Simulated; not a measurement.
# Yb2Si4, r2SCAN +U with spin-orbit coupling: a self-consistent calculation at fixed positions

Program: an electronic-structure code (development build), plane waves with its own PAW datasets. The cell is a known structure type with other elements put in, at an estimated volume. It was generated, and needn't be a real material.

## Input

Lengths are in Å, energies in eV and positions fractional. Keys for the starting density, mixing and convergence are left out.

```yaml
crystal:
  lattice:
    - [0.0, 3.870249, 0.0]
    - [3.870249, 0.0, 0.0]
    - [1.935125, 1.935125, -6.699447]
  atoms:
    - { symbol: Yb, position: [0.0, 0.0, 0.0], spin: 1, spin_axis: [0.2674, 0.2674, -0.92574] }
    - { symbol: Yb, position: [0.75, 0.25, 0.5], spin: 1, spin_axis: [0.2674, 0.2674, -0.92574] }
    - { symbol: Si, position: [0.417, 0.417, 0.166] }
    - { symbol: Si, position: [0.167, 0.667, 0.666] }
    - { symbol: Si, position: [0.333, 0.833, 0.334] }
    - { symbol: Si, position: [0.583, 0.583, 0.834] }
kpoints:
  mp_grid: { grid: [5, 5, 3], shift: [0.5, 0.5, 0.5] }
magnetization:
  noncollinear: true
  spin_orbit: true
scf:
  occupations: { method: fermi_dirac }
hamiltonian:
  pseudopotentials: { kind: paw_fr }
  xc: r2scan
  hubbard:
    projectors: all-electron-ortho-atomic
    sites: [{ species: Yb, l: f, u_eff: 3.62 }]
basis:
  ecutwfc: 500
```

## Result

- Free energy: -30121.2793 eV per cell, -5020.2132 eV per atom (its zero depends on the PAW datasets)
- Energy extrapolated to zero smearing: -30121.2598 eV per cell
- Valence electrons: 64
- k-points at the start of the run: 24
- Spin: spinor wavefunctions, with every site's spin moment under 0.01 μB

Electrons near each atom are the smooth valence density's integral over a sphere (radii in Å: Yb 1.40, Si 1.40). The spheres may overlap, only waves up to 11 Å⁻¹ are summed, and the values aren't ionic charges.

| Atom | Electrons |
|---|---|
| Yb 1 | 22.30 |
| Yb 2 | 22.30 |
| Si 3 | 3.93 |
| Si 4 | 3.93 |
| Si 5 | 3.93 |
| Si 6 | 3.93 |

Eigenvalues of the Hubbard occupation matrices (spin and orbital together):

- Yb 1 4f: 0.96 0.96 0.97 0.97 0.98 0.98 0.98 0.98 0.99 0.99 0.99 0.99 0.99 0.99
- Yb 2 4f: 0.96 0.96 0.97 0.97 0.98 0.98 0.98 0.98 0.99 0.99 0.99 0.99 0.99 0.99

Long-wave Fourier components of the smooth valence density, as its integral over the cell times exp(-iG·r), in electrons:

| h k l | d, Å | Re | Im |
|---|---|---|---|
| 0 1 1 | 3.718 | 15.4 | 15.4 |
| 1 0 1 | 3.718 | 15.4 | -15.4 |
| 0 1 0 | 3.718 | 15.4 | -15.4 |
| 1 0 0 | 3.718 | 15.4 | 15.4 |
| 0 0 2 | 3.350 | 32.2 | 0.00 |
| 0 1 2 | 2.925 | 16.2 | -16.2 |
| 1 0 2 | 2.925 | 16.2 | 16.2 |
| 0 1 -1 | 2.925 | 16.2 | 16.2 |
| 1 0 -1 | 2.925 | 16.2 | -16.2 |
| 1 1 2 | 2.534 | 30.6 | 0.00 |
| 1 -1 1 | 2.534 | 30.6 | 0.00 |
| 1 -1 -1 | 2.534 | 30.6 | 0.00 |
| 1 1 0 | 2.534 | 30.6 | 0.00 |
| 0 1 3 | 2.203 | 13.5 | 13.5 |

This state isn't known to be the ground state.
